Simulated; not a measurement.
# Si2Re, PBE: a self-consistent calculation at fixed positions

Program: an electronic-structure code (development build), plane waves with its own PAW datasets. The cell is strained, with displaced atoms. It was generated, and needn't be a real material.

## Input

Lengths are in Å, energies in eV and positions fractional. Keys for the starting density, mixing and convergence are left out.

```yaml
crystal:
  lattice:
    - [-0.017947, 3.084109, -0.008324]
    - [3.075586, -0.017855, 0.008919]
    - [1.517875, 1.543289, -3.803433]
  atoms:
    - { symbol: Si, position: [0.328127, 0.402881, 0.338696] }
    - { symbol: Si, position: [0.671545, 0.668492, 0.65642] }
    - { symbol: Re, position: [0.975391, 0.989588, 0.005951] }
kpoints:
  mp_grid: { grid: [6, 6, 5], shift: [0.0, 0.0, 0.5] }
magnetization:
  spin_polarized: false
scf:
  occupations: { method: fermi_dirac }
  lower_state_search: "off"
hamiltonian:
  pseudopotentials: { kind: paw }
  xc: pbe
basis:
  ecutwfc: 420
```

## Result

- Free energy: -12139.5374 eV per cell, -4046.5125 eV per atom (its zero depends on the PAW datasets)
- Energy extrapolated to zero smearing: -12139.5184 eV per cell
- Valence electrons: 23
- k-points at the start of the run: 92
- Spin: not polarised

Electrons near each atom are the smooth valence density's integral over a sphere (radii in Å: Si 1.40, Re 1.40). The spheres may overlap, only waves up to 11 Å⁻¹ are summed, and the values aren't ionic charges.

| Atom | Electrons |
|---|---|
| Si 1 | 4.36 |
| Si 2 | 4.27 |
| Re 3 | 14.29 |

Long-wave Fourier components of the smooth valence density, as the integral over the cell of the density times exp(-iG·r), in electrons:

| h k l | d, Å | Re | Im |
|---|---|---|---|
| 0 0 1 | 3.804 | 8.22 | -0.42 |
| 1 0 1 | 2.863 | 6.91 | 0.92 |
| 0 1 0 | 2.857 | 6.58 | 0.85 |
| 1 0 0 | 2.853 | 6.87 | 1.23 |
| 0 1 1 | 2.846 | 7.41 | 0.35 |
| 1 -1 0 | 2.190 | 5.76 | 0.58 |
| 1 1 1 | 2.165 | 5.50 | 0.87 |
| 1 0 2 | 1.964 | 4.31 | 0.34 |
| 0 1 -1 | 1.962 | 4.30 | 0.44 |
| 1 0 -1 | 1.954 | 4.16 | 0.81 |
| 0 1 2 | 1.951 | 4.23 | -0.05 |
| 1 -1 1 | 1.905 | 4.10 | 0.22 |
| 0 0 2 | 1.902 | 4.02 | -0.31 |
| 1 -1 -1 | 1.892 | 4.03 | 0.53 |

This state isn't known to be the ground state.
